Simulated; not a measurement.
# HfAg2Sn2, r2SCAN: a self-consistent calculation at fixed positions

Program: an electronic-structure code (development build), plane waves with its own PAW datasets. The cell is a known structure type with other elements put in, at an estimated volume, with no exact symmetry. It was generated, and needn't be a real material.

## Input

Lengths are in Å, energies in eV and positions fractional. Keys for the starting density, mixing and convergence are left out.

```yaml
crystal:
  lattice:
    - [0.02566386, 4.46298824, 0.0250034]
    - [4.84504591, 0.02566386, 0.11973235]
    - [2.29409175, 2.21482667, -4.9938177]
  atoms:
    - { symbol: Hf, position: [0.9845, 0.983123, 0.008818] }
    - { symbol: Ag, position: [0.76958, 0.251399, 0.501896] }
    - { symbol: Ag, position: [0.257807, 0.764411, 0.491811] }
    - { symbol: Sn, position: [0.391768, 0.367381, 0.236567] }
    - { symbol: Sn, position: [0.617333, 0.610676, 0.758097] }
kpoints:
  mp_grid: { grid: [5, 4, 4], shift: [0.0, 0.0, 0.5] }
magnetization:
  spin_polarized: false
scf:
  occupations: { method: fermi_dirac }
  lower_state_search: "off"
hamiltonian:
  pseudopotentials: { kind: paw }
  xc: r2scan
basis:
  ecutwfc: 500
```

## Result

- Free energy: -43015.4670 eV per cell, -8603.0934 eV per atom (its zero depends on the PAW datasets)
- Energy extrapolated to zero smearing: -43015.4237 eV per cell
- Valence electrons: 92
- k-points at the start of the run: 40
- Spin: not polarised

Electrons near each atom are the smooth valence density's integral over a sphere (radii in Å: Hf 1.40, Ag 1.40, Sn 1.40). The spheres may overlap, only waves up to 11 Å⁻¹ are summed, and the values aren't ionic charges.

| Atom | Electrons |
|---|---|
| Hf 1 | 23.56 |
| Ag 2 | 18.27 |
| Ag 3 | 18.27 |
| Sn 4 | 12.58 |
| Sn 5 | 12.58 |

Long-wave Fourier components of the smooth valence density, as its integral over the cell times exp(-iG·r), in electrons:

| h k l | d, Å | Re | Im |
|---|---|---|---|
| 0 0 1 | 5.061 | -9.05 | -1.84 |
| 0 1 0 | 4.458 | 6.89 | 1.12 |
| 0 1 1 | 4.280 | 5.05 | -0.26 |
| 1 0 0 | 4.100 | 5.89 | 2.35 |
| 1 0 1 | 4.067 | 3.99 | 1.17 |
| 1 1 1 | 3.298 | 8.89 | 6.86 |
| 1 -1 0 | 3.264 | 8.83 | -0.87 |
| 0 1 -1 | 2.838 | 24.6 | 3.32 |
| 1 1 0 | 2.820 | 41.6 | 0.14 |
| 1 -1 1 | 2.777 | 40.2 | -1.45 |
| 1 1 2 | 2.709 | 39.6 | -0.72 |
| 1 -1 -1 | 2.709 | 41.0 | -0.76 |
| 1 0 -1 | 2.706 | 24.5 | 2.07 |
| 0 1 2 | 2.702 | 24.6 | 0.85 |

This state isn't known to be the ground state.
